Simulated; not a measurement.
# Rh6Eu2P2, PBE: a self-consistent calculation at fixed positions

Program: an electronic-structure code (development build), plane waves with its own PAW datasets. The cell is a known structure type with other elements put in, then strained and with its atoms displaced. It was generated, and needn't be a real material.

## Input

Lengths are in Å, energies in eV and positions fractional. Keys for the starting density, mixing and convergence are left out.

```yaml
crystal:
  lattice:
    - [5.476708, 0.083427, -0.023007]
    - [0.083427, 5.70152, -0.086159]
    - [-0.021711, -0.081305, 5.338348]
  atoms:
    - { symbol: Rh, position: [0.002323, 0.497792, 0.166126] }
    - { symbol: Rh, position: [0.505878, 0.996203, 0.845636] }
    - { symbol: Rh, position: [0.253551, 0.262283, 0.509424] }
    - { symbol: Rh, position: [0.254091, 0.749893, 0.497434] }
    - { symbol: Rh, position: [0.737455, 0.754819, 0.510879] }
    - { symbol: Rh, position: [0.754041, 0.247751, 0.497418] }
    - { symbol: Eu, position: [0.993034, 0.003735, 0.987241] }
    - { symbol: Eu, position: [0.502446, 0.496627, 0.995051] }
    - { symbol: P, position: [0.989425, 0.507661, 0.711776] }
    - { symbol: P, position: [0.497969, 0.99487, 0.273943] }
kpoints:
  mp_grid: { grid: [4, 3, 4], shift: [0.5, 0.0, 0.5] }
magnetization:
  spin_polarized: false
scf:
  occupations: { method: fermi_dirac }
  lower_state_search: "off"
hamiltonian:
  pseudopotentials: { kind: paw }
  xc: pbe
basis:
  ecutwfc: 420
```

## Result

- Free energy: -57456.4687 eV per cell, -5745.6469 eV per atom (its zero depends on the PAW datasets)
- Energy extrapolated to zero smearing: -57455.6364 eV per cell
- Valence electrons: 146
- k-points at the start of the run: 24
- Spin: not polarised

Electrons near each atom are the smooth valence density's integral over a sphere (radii in Å: Rh 1.40, Eu 1.40, P 1.39). The spheres may overlap, only waves up to 11 Å⁻¹ are summed, and the values aren't ionic charges.

| Atom | Electrons |
|---|---|
| Rh 1 | 16.41 |
| Rh 2 | 16.53 |
| Rh 3 | 16.52 |
| Rh 4 | 16.47 |
| Rh 5 | 16.61 |
| Rh 6 | 16.49 |
| Eu 7 | 14.80 |
| Eu 8 | 14.80 |
| P 9 | 5.44 |
| P 10 | 5.36 |

Long-wave Fourier components of the smooth valence density, as its integral over the cell times exp(-iG·r), in electrons:

| h k l | d, Å | Re | Im |
|---|---|---|---|
| 0 1 0 | 5.698 | -0.50 | -0.15 |
| 1 0 0 | 5.475 | -1.49 | 1.31 |
| 0 0 1 | 5.336 | -16.5 | 2.28 |
| 1 1 0 | 4.008 | -7.53 | 0.50 |
| 0 1 -1 | 3.955 | 1.99 | -17.4 |
| 1 -1 0 | 3.890 | -7.50 | 4.19 |
| 0 1 1 | 3.837 | 0.90 | 16.3 |
| 1 0 -1 | 3.836 | 1.12 | 16.6 |
| 1 0 1 | 3.807 | -0.70 | -14.8 |
| 1 1 -1 | 3.247 | 9.05 | 0.41 |
| 1 -1 1 | 3.167 | 8.62 | 1.75 |
| 1 1 1 | 3.164 | 8.34 | 0.04 |
| 1 -1 -1 | 3.121 | 8.84 | -5.04 |
| 0 2 0 | 2.849 | 1.02 | 2.60 |

This state isn't known to be the ground state.
